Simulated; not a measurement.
# KCl2, a composed functional: a self-consistent calculation at fixed positions

Program: an electronic-structure code (development build), plane waves with its own PAW datasets. The system is an isolated atom, molecule or cluster in a periodic box.

## Input

Lengths are in Å, energies in eV and positions fractional. Keys for the starting density, mixing and convergence are left out.

```yaml
crystal:
  lattice:
    - [11.860208, 0.0, 0.0]
    - [0.0, 16.606648, 0.0]
    - [0.0, 0.0, 11.028177]
  atoms:
    - { symbol: K, position: [0.498195309, 0.500713377, 0.503202142] }
    - { symbol: Cl, position: [0.461945947, 0.670085451, 0.496797858] }
    - { symbol: Cl, position: [0.538054053, 0.329914549, 0.501007264] }
kpoints:
  mp_grid: { grid: [1, 1, 1], shift: [0.0, 0.0, 0.0] }
magnetization:
  spin_polarized: false
scf:
  occupations: { method: fermi_dirac }
  lower_state_search: "off"
hamiltonian:
  pseudopotentials: { kind: paw }
  xc: { exchange: r2scan, correlation: pbesol }
total_charge: -1
basis:
  ecutwfc: 500
```

## Result

- Free energy: -3726.5322 eV per cell, -1242.1774 eV per atom (its zero depends on the PAW datasets)
- Energy extrapolated to zero smearing: -3726.5322 eV per cell
- Valence electrons: 24
- k-points at the start of the run: 1
- Spin: not polarised

Electrons near each atom are the smooth valence density's integral over a sphere (radii in Å: K 1.40, Cl 1.28). The spheres may overlap, only waves up to 11 Å⁻¹ are summed, and the values aren't ionic charges.

| Atom | Electrons |
|---|---|
| K 1 | 7.85 |
| Cl 2 | 6.23 |
| Cl 3 | 6.23 |

Long-wave Fourier components of the smooth valence density, as its integral over the cell times exp(-iG·r), in electrons:

| h k l | d, Å | Re | Im |
|---|---|---|---|
| 0 1 0 | 16.607 | -15.5 | 0.03 |
| 1 0 0 | 11.860 | -22.5 | -0.09 |
| 0 0 1 | 11.028 | -22.7 | 0.06 |
| 1 1 0 | 9.652 | 17.6 | 0.06 |
| 1 -1 0 | 9.652 | 11.6 | 0.12 |
| 0 1 1 | 9.187 | 14.9 | -0.14 |
| 0 1 -1 | 9.187 | 14.6 | 0.08 |
| 0 2 0 | 8.303 | 0.15 | -0.07 |
| 1 0 1 | 8.076 | 21.2 | 0.02 |
| 1 0 -1 | 8.076 | 21.3 | 0.15 |
| 1 1 1 | 7.263 | -16.9 | 0.04 |
| 1 1 -1 | 7.263 | -16.6 | -0.14 |
| 1 -1 1 | 7.263 | -11.0 | 0.01 |
| 1 -1 -1 | 7.263 | -11.3 | -0.24 |

This state isn't known to be the ground state.
